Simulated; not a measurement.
# As4Mo4Co4, PBE: a self-consistent calculation at fixed positions

Program: an electronic-structure code (development build), plane waves with its own PAW datasets. The cell is a known structure type with other elements put in, then strained and with its atoms displaced. It was generated, and needn't be a real material.

## Input

Lengths are in Å, energies in eV and positions fractional. Keys for the starting density, mixing and convergence are left out.

```yaml
crystal:
  lattice:
    - [6.175153, 0.001123, 0.164235]
    - [0.000717, 3.873845, 0.137454]
    - [0.188959, 0.247701, 7.111959]
  atoms:
    - { symbol: As, position: [0.75844, 0.249384, 0.383471] }
    - { symbol: As, position: [0.729363, 0.726017, 0.841864] }
    - { symbol: As, position: [0.26466, 0.226358, 0.107542] }
    - { symbol: As, position: [0.225634, 0.729892, 0.589667] }
    - { symbol: Mo, position: [0.010773, 0.245356, 0.82999] }
    - { symbol: Mo, position: [0.492488, 0.784447, 0.326702] }
    - { symbol: Mo, position: [0.541086, 0.280252, 0.6708] }
    - { symbol: Mo, position: [0.942795, 0.753698, 0.179235] }
    - { symbol: Co, position: [0.172989, 0.253529, 0.418171] }
    - { symbol: Co, position: [0.366112, 0.758417, 0.911953] }
    - { symbol: Co, position: [0.659172, 0.259313, 0.070913] }
    - { symbol: Co, position: [0.856358, 0.778541, 0.573696] }
kpoints:
  mp_grid: { grid: [3, 5, 3], shift: [0.0, 0.0, 0.5] }
magnetization:
  spin_polarized: false
scf:
  occupations: { method: fermi_dirac, width: 0.1394 }
  lower_state_search: "off"
hamiltonian:
  pseudopotentials: { kind: paw }
  xc: pbe
basis:
  ecutwfc: 420
```

## Result

- Free energy: -59753.5549 eV per cell, -4979.4629 eV per atom (its zero depends on the PAW datasets)
- Energy extrapolated to zero smearing: -59753.1771 eV per cell
- Valence electrons: 184
- k-points at the start of the run: 23
- Spin: not polarised

Electrons near each atom are the smooth valence density's integral over a sphere (radii in Å: As 1.40, Mo 1.40, Co 1.39). The spheres may overlap, only waves up to 11 Å⁻¹ are summed, and the values aren't ionic charges.

| Atom | Electrons |
|---|---|
| As 1 | 14.82 |
| As 2 | 15.04 |
| As 3 | 14.55 |
| As 4 | 14.67 |
| Mo 5 | 12.60 |
| Mo 6 | 12.75 |
| Mo 7 | 12.74 |
| Mo 8 | 12.55 |
| Co 9 | 17.10 |
| Co 10 | 16.96 |
| Co 11 | 17.04 |
| Co 12 | 17.52 |

Long-wave Fourier components of the smooth valence density, as its integral over the cell times exp(-iG·r), in electrons:

| h k l | d, Å | Re | Im |
|---|---|---|---|
| 0 0 1 | 7.091 | -4.19 | 1.45 |
| 1 0 0 | 6.169 | -2.54 | 5.94 |
| 1 0 1 | 4.782 | -16.9 | 0.93 |
| 1 0 -1 | 4.536 | -11.9 | 1.68 |
| 0 1 0 | 3.867 | 1.44 | -0.35 |
| 0 0 2 | 3.546 | 13.3 | 3.14 |
| 0 1 1 | 3.500 | -23.9 | -9.13 |
| 0 1 -1 | 3.299 | 23.1 | -0.45 |
| 1 -1 0 | 3.280 | 3.17 | -1.42 |
| 1 1 0 | 3.273 | -0.57 | -1.17 |
| 1 0 2 | 3.147 | 1.48 | -13.3 |
| 2 0 0 | 3.084 | -28.3 | 1.27 |
| 1 1 1 | 3.076 | 4.88 | -5.31 |
| 1 -1 -1 | 3.013 | -3.05 | -3.12 |

This state isn't known to be the ground state.
